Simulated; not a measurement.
# FB, a composed functional: a self-consistent calculation at fixed positions

Program: an electronic-structure code (development build), plane waves with its own PAW datasets. The system is an isolated atom, molecule or cluster in a periodic box.

## Input

Lengths are in Å, energies in eV and positions fractional. Keys for the starting density, mixing and convergence are left out.

```yaml
crystal:
  lattice:
    - [11.011875, 0.0, 0.0]
    - [0.0, 9.966765, 0.0]
    - [0.0, 0.0, 9.873695]
  atoms:
    - { symbol: F, position: [0.553697505, 0.491800943, 0.494542577], spin: 2.0 }
    - { symbol: B, position: [0.446302495, 0.508199057, 0.505457423], spin: 0.0 }
kpoints:
  mp_grid: { grid: [1, 1, 1], shift: [0, 0, 0] }
magnetization:
  spin_polarized: true
scf:
  occupations: { method: gaussian, width: 0.0394 }
hamiltonian:
  pseudopotentials: { kind: paw }
  xc:
    exchange: pbe
    correlation: pbe
    exx: [{ coeff: 0.156, omega: 0.585 }, { coeff: 0.092 }]
basis:
  ecutwfc: 420
```

## Result

- Free energy: -962.0302 eV per cell, -481.0151 eV per atom (its zero depends on the PAW datasets)
- Valence electrons: 10
- k-points at the start of the run: 1
- Spin: collinear, with every site's spin moment under 0.01 μB

Electrons near each atom are the smooth valence density's integral over a sphere (radii in Å: F 0.96, B 1.15). The spheres may overlap, only waves up to 11 Å⁻¹ are summed, and the values aren't ionic charges.

| Atom | Electrons |
|---|---|
| F 1 | 6.89 |
| B 2 | 4.27 |

Long-wave Fourier components of the smooth valence density, as its integral over the cell times exp(-iG·r), in electrons:

| h k l | d, Å | Re | Im |
|---|---|---|---|
| 1 0 0 | 11.012 | -9.02 | 1.22 |
| 0 1 0 | 9.967 | -9.57 | -0.19 |
| 0 0 1 | 9.874 | -9.57 | -0.12 |
| 1 1 0 | 7.389 | 8.83 | -1.06 |
| 1 -1 0 | 7.389 | 8.46 | -1.44 |
| 1 0 1 | 7.351 | 8.77 | -1.12 |
| 1 0 -1 | 7.351 | 8.52 | -1.37 |
| 0 1 1 | 7.014 | 9.15 | 0.32 |
| 0 1 -1 | 7.014 | 9.19 | 0.06 |
| 1 1 1 | 5.916 | -8.57 | 0.95 |
| 1 1 -1 | 5.916 | -8.37 | 1.21 |
| 1 -1 1 | 5.916 | -8.25 | 1.34 |
| 1 -1 -1 | 5.916 | -7.99 | 1.59 |
| 2 0 0 | 5.506 | 6.56 | -2.49 |

This state isn't known to be the ground state.
